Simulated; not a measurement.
# O2S2Ca2Cu2, r2SCAN +U: a self-consistent calculation at fixed positions

Program: an electronic-structure code (development build), plane waves with its own PAW datasets. The cell is a known structure type with other elements put in, then strained and with its atoms displaced. It was generated, and needn't be a real material.

## Input

Lengths are in Å, energies in eV and positions fractional. Keys for the starting density, mixing and convergence are left out.

```yaml
crystal:
  lattice:
    - [3.934502, 0.008508, -0.00899]
    - [0.008508, 3.831927, 0.000822]
    - [-0.019161, 0.001752, 8.229516]
  atoms:
    - { symbol: O, position: [0.271096, 0.758222, 0.005329] }
    - { symbol: O, position: [0.743682, 0.253017, 0.996584] }
    - { symbol: S, position: [0.233331, 0.250611, 0.670033] }
    - { symbol: S, position: [0.742084, 0.767958, 0.335852] }
    - { symbol: Ca, position: [0.253882, 0.231495, 0.154648] }
    - { symbol: Ca, position: [0.748901, 0.751696, 0.857236] }
    - { symbol: Cu, position: [0.24703, 0.751614, 0.489787] }
    - { symbol: Cu, position: [0.747922, 0.253701, 0.507244] }
kpoints:
  mp_grid: { grid: [5, 5, 3], shift: [0.0, 0.5, 0.0] }
magnetization:
  spin_polarized: true
scf:
  occupations: { method: fermi_dirac }
hamiltonian:
  pseudopotentials: { kind: paw }
  xc: r2scan
  hubbard:
    projectors: all-electron-ortho-atomic
    sites:
      - { species: Cu, l: d, u_eff: 1.89 }
      - { species: O, l: p, u_eff: 2.52 }
basis:
  ecutwfc: 500
```

## Result

- Free energy: -19858.9782 eV per cell, -2482.3723 eV per atom (its zero depends on the PAW datasets)
- Energy extrapolated to zero smearing: -19858.9115 eV per cell
- Valence electrons: 82
- k-points at the start of the run: 38
- Spin: collinear
- Total spin moment of the cell: about 1.3 μB

Electrons near each atom are the smooth valence density's integral over a sphere (radii in Å: O 0.95, S 1.32, Ca 1.40, Cu 1.40). The spheres may overlap, only waves up to 11 Å⁻¹ are summed, and the values aren't ionic charges. The spin moments are the program's own, from other spheres that don't overlap.

| Atom | Electrons | Spin moment, μB |
|---|---|---|
| O 1 | 5.67 | 0.29 |
| O 2 | 5.53 | 0.76 |
| S 3 | 5.39 | 0.04 |
| S 4 | 5.44 | 0.03 |
| Ca 5 | 8.53 | 0.01 |
| Ca 6 | 8.62 | -0.01 |
| Cu 7 | 18.70 | 0.03 |
| Cu 8 | 18.70 | 0.03 |

Long-wave Fourier components of the smooth valence density, as its integral over the cell times exp(-iG·r), in electrons:

| h k l | d, Å | Re | Im |
|---|---|---|---|
| 0 0 1 | 8.229 | -19.2 | -0.70 |
| 0 0 2 | 4.115 | 35.0 | 0.94 |
| 1 0 0 | 3.934 | -0.82 | -0.03 |
| 0 1 0 | 3.832 | 1.22 | 0.28 |
| 1 0 -1 | 3.556 | 5.27 | -0.33 |
| 1 0 1 | 3.543 | -7.58 | 0.76 |
| 0 1 1 | 3.474 | -1.80 | -0.37 |
| 0 1 -1 | 3.473 | 3.08 | 1.47 |
| 1 0 -2 | 2.850 | 11.1 | 1.10 |
| 1 0 2 | 2.837 | -12.4 | 0.79 |
| 0 1 2 | 2.805 | -17.1 | 0.76 |
| 0 1 -2 | 2.804 | 16.3 | 1.26 |
| 1 1 0 | 2.751 | 21.6 | -1.27 |
| 0 0 3 | 2.743 | -24.6 | -0.09 |

This state isn't known to be the ground state.
